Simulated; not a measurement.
# GeH3, r2SCAN: a self-consistent calculation at fixed positions

Program: an electronic-structure code (development build), plane waves with its own PAW datasets. The system is an isolated atom, molecule or cluster in a periodic box.

## Input

Lengths are in Å, energies in eV and positions fractional. Keys for the starting density, mixing and convergence are left out.

```yaml
crystal:
  lattice:
    - [10.537647, 0.0, 0.0]
    - [0.0, 10.745969, 0.0]
    - [0.0, 0.0, 11.085654]
  atoms:
    - { symbol: Ge, position: [0.460759403, 0.541407984, 0.528977351], spin: 1.0 }
    - { symbol: H, position: [0.49634049, 0.54759659, 0.397040307] }
    - { symbol: H, position: [0.574324504, 0.586378154, 0.602959693] }
    - { symbol: H, position: [0.425675496, 0.413621846, 0.562580759] }
kpoints:
  mp_grid: { grid: [1, 1, 1], shift: [0.0, 0.0, 0.0] }
magnetization:
  spin_polarized: true
scf:
  occupations: { method: fermi_dirac }
hamiltonian:
  pseudopotentials: { kind: paw }
  xc: r2scan
basis:
  ecutwfc: 500
```

## Result

- Free energy: -4348.7340 eV per cell, -1087.1835 eV per atom (its zero depends on the PAW datasets)
- Energy extrapolated to zero smearing: -4348.7340 eV per cell
- Valence electrons: 17
- k-points at the start of the run: 1
- Spin: collinear
- Total spin moment of the cell: about 1.0 μB

Electrons near each atom are the smooth valence density's integral over a sphere (radii in Å: Ge 1.40, H 0.66). The spheres may overlap, only waves up to 11 Å⁻¹ are summed, and the values aren't ionic charges. The spin moments are the program's own, from other spheres that don't overlap.

| Atom | Electrons | Spin moment, μB |
|---|---|---|
| Ge 1 | 13.36 | 0.04 |
| H 2 | 0.70 | 0.01 |
| H 3 | 0.69 | 0.02 |
| H 4 | 0.72 | 0.02 |

Long-wave Fourier components of the smooth valence density, as its integral over the cell times exp(-iG·r), in electrons:

| h k l | d, Å | Re | Im |
|---|---|---|---|
| 0 0 1 | 11.086 | -15.7 | 2.82 |
| 0 1 0 | 10.746 | -15.6 | 3.76 |
| 1 0 0 | 10.538 | -15.7 | -3.30 |
| 0 1 1 | 7.716 | 13.9 | -5.99 |
| 0 1 -1 | 7.716 | 15.0 | -0.93 |
| 1 0 1 | 7.638 | 15.1 | 0.65 |
| 1 0 -1 | 7.638 | 14.1 | 5.73 |
| 1 1 0 | 7.524 | 14.9 | -0.45 |
| 1 -1 0 | 7.524 | 14.1 | 6.58 |
| 1 1 1 | 6.225 | -13.9 | 2.49 |
| 1 1 -1 | 6.225 | -14.0 | -1.94 |
| 1 -1 1 | 6.225 | -14.0 | -3.85 |
| 1 -1 -1 | 6.225 | -12.1 | -8.57 |
| 0 0 2 | 5.543 | 12.6 | -5.01 |

This state isn't known to be the ground state.
